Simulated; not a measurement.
# Ba6N4P4, r2SCAN: a self-consistent calculation at fixed positions

Program: an electronic-structure code (development build), plane waves with its own PAW datasets. The cell is a crystal's, with a point defect. It was generated, and needn't be a real material.

## Input

Lengths are in Å, energies in eV and positions fractional. Keys for the starting density, mixing and convergence are left out.

```yaml
crystal:
  lattice:
    - [9.583306, 0.102747, -0.154623]
    - [0.043222, 3.998218, 0.048783]
    - [-4.183438, 0.068737, 9.135518]
  atoms:
    - { symbol: Ba, position: [0.028643, 0.26271, 0.185626] }
    - { symbol: Ba, position: [0.98636, 0.752081, 0.838175] }
    - { symbol: "N", position: [0.063846, 0.264985, 0.67562] }
    - { symbol: P, position: [0.940534, 0.774661, 0.317439] }
    - { symbol: "N", position: [0.209681, 0.325389, 0.996759] }
    - { symbol: "N", position: [0.846432, 0.719317, 0.99317] }
    - { symbol: P, position: [0.265865, 0.215173, 0.854753] }
    - { symbol: P, position: [0.739812, 0.777792, 0.157099] }
    - { symbol: P, position: [0.435508, 0.254993, 0.438313] }
    - { symbol: "N", position: [0.596314, 0.813815, 0.575769] }
    - { symbol: Ba, position: [0.620393, 0.323078, 0.831882] }
    - { symbol: Ba, position: [0.406265, 0.784801, 0.153755] }
    - { symbol: Ba, position: [0.821419, 0.277218, 0.430619] }
    - { symbol: Ba, position: [0.184686, 0.74018, 0.540128] }
kpoints:
  mp_grid: { grid: [2, 5, 2], shift: [0.5, 0.5, 0.5] }
magnetization:
  spin_polarized: false
scf:
  occupations: { method: fermi_dirac }
  lower_state_search: "off"
hamiltonian:
  pseudopotentials: { kind: paw }
  xc: r2scan
total_charge: 1
basis:
  ecutwfc: 500
```

## Result

- Free energy: -40375.0353 eV per cell, -2883.9311 eV per atom (its zero depends on the PAW datasets)
- Energy extrapolated to zero smearing: -40374.9394 eV per cell
- Valence electrons: 99
- k-points at the start of the run: 10
- Spin: not polarised

Electrons near each atom are the smooth valence density's integral over a sphere (radii in Å: Ba 1.40, N 1.02, P 1.39). The spheres may overlap, only waves up to 11 Å⁻¹ are summed, and the values aren't ionic charges.

| Atom | Electrons |
|---|---|
| Ba 1 | 7.53 |
| Ba 2 | 7.43 |
| N 3 | 4.68 |
| P 4 | 5.61 |
| N 5 | 4.84 |
| N 6 | 4.63 |
| P 7 | 4.82 |
| P 8 | 4.86 |
| P 9 | 4.05 |
| N 10 | 4.31 |
| Ba 11 | 7.33 |
| Ba 12 | 7.38 |
| Ba 13 | 7.51 |
| Ba 14 | 7.52 |

Long-wave Fourier components of the smooth valence density, as its integral over the cell times exp(-iG·r), in electrons:

| h k l | d, Å | Re | Im |
|---|---|---|---|
| 0 0 1 | 9.065 | 3.23 | -0.87 |
| 1 0 0 | 8.646 | 14.7 | 0.28 |
| 1 0 -1 | 8.293 | -1.33 | -0.21 |
| 1 0 1 | 5.230 | 4.23 | -1.51 |
| 1 0 -2 | 4.997 | 4.67 | -5.56 |
| 2 0 -1 | 4.785 | -18.0 | 4.91 |
| 0 0 2 | 4.532 | 4.04 | 0.61 |
| 2 0 0 | 4.323 | 3.93 | -1.60 |
| 2 0 -2 | 4.146 | -8.53 | 4.93 |
| 0 1 0 | 3.997 | -2.80 | 0.63 |
| 0 1 1 | 3.691 | 0.05 | -1.01 |
| 1 1 0 | 3.670 | -6.76 | -1.27 |
| 0 1 -1 | 3.623 | -5.68 | 2.79 |
| 1 1 -1 | 3.609 | -3.44 | 1.82 |

This state isn't known to be the ground state.
